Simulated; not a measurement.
# F6Mo2, r2SCAN: a self-consistent calculation at fixed positions

Program: an electronic-structure code (development build), plane waves with its own PAW datasets. The cell is a slab in vacuum. It was generated, and needn't be a real material.

## Input

Lengths are in Å, energies in eV and positions fractional. Keys for the starting density, mixing and convergence are left out.

```yaml
crystal:
  lattice:
    - [5.358817, 0.0, 0.0]
    - [2.725065, 4.513151, 0.0]
    - [0.0, 0.0, 12.54128]
  atoms:
    - { symbol: F, position: [0.677712, 0.027701, 0.340716], spin: 0.0 }
    - { symbol: F, position: [0.486711, 0.687916, 0.359584], spin: 0.0 }
    - { symbol: F, position: [0.051751, 0.408144, 0.34631], spin: 0.0 }
    - { symbol: F, position: [0.766622, 0.373872, 0.142667], spin: 0.0 }
    - { symbol: F, position: [0.973818, 0.766681, 0.146129], spin: 0.0 }
    - { symbol: F, position: [0.375464, 0.991794, 0.139881], spin: 0.0 }
    - { symbol: Mo, position: [0.040131, 0.990228, 0.052367], spin: 2.0 }
    - { symbol: Mo, position: [0.674555, 0.696362, 0.252251], spin: 2.0 }
kpoints:
  mp_grid: { grid: [4, 4, 1], shift: [0.0, 0.0, 0.0] }
magnetization:
  spin_polarized: true
scf:
  occupations: { method: fermi_dirac }
hamiltonian:
  pseudopotentials: { kind: paw }
  xc: r2scan
basis:
  ecutwfc: 500
```

## Result

- Free energy: -14789.5872 eV per cell, -1848.6984 eV per atom (its zero depends on the PAW datasets)
- Energy extrapolated to zero smearing: -14789.5429 eV per cell
- Valence electrons: 70
- k-points at the start of the run: 10
- Spin: collinear
- Total spin moment of the cell: about 6.0 μB

Electrons near each atom are the smooth valence density's integral over a sphere (radii in Å: F 0.96, Mo 1.40). The spheres may overlap, only waves up to 11 Å⁻¹ are summed, and the values aren't ionic charges. The spin moments are the program's own, from other spheres that don't overlap.

| Atom | Electrons | Spin moment, μB |
|---|---|---|
| F 1 | 6.64 | 0.03 |
| F 2 | 6.81 | 0.04 |
| F 3 | 6.63 | 0.05 |
| F 4 | 6.77 | 0.07 |
| F 5 | 6.82 | 0.07 |
| F 6 | 6.74 | 0.06 |
| Mo 7 | 12.66 | 1.66 |
| Mo 8 | 13.04 | 0.76 |

Long-wave Fourier components of the smooth valence density, as the integral over the cell of the density times exp(-iG·r), in electrons:

| h k l | d, Å | Re | Im |
|---|---|---|---|
| 0 0 1 | 12.541 | 13.0 | -50.8 |
| 0 0 2 | 6.271 | -13.2 | -7.41 |
| 1 1 0 | 4.628 | -2.49 | -13.6 |
| 1 0 0 | 4.587 | 4.82 | 12.4 |
| 0 1 0 | 4.513 | 7.98 | 13.4 |
| 1 1 1 | 4.342 | 1.21 | 5.64 |
| 1 1 -1 | 4.342 | 22.4 | -11.2 |
| 1 0 1 | 4.308 | 25.3 | -0.95 |
| 1 0 -1 | 4.308 | -0.43 | -3.87 |
| 0 1 1 | 4.247 | 23.8 | -0.27 |
| 0 1 -1 | 4.247 | 0.58 | 1.66 |
| 0 0 3 | 4.180 | 6.77 | -12.1 |
| 1 1 2 | 3.724 | 12.9 | -4.88 |
| 1 1 -2 | 3.724 | 18.5 | 14.0 |

This state isn't known to be the ground state.
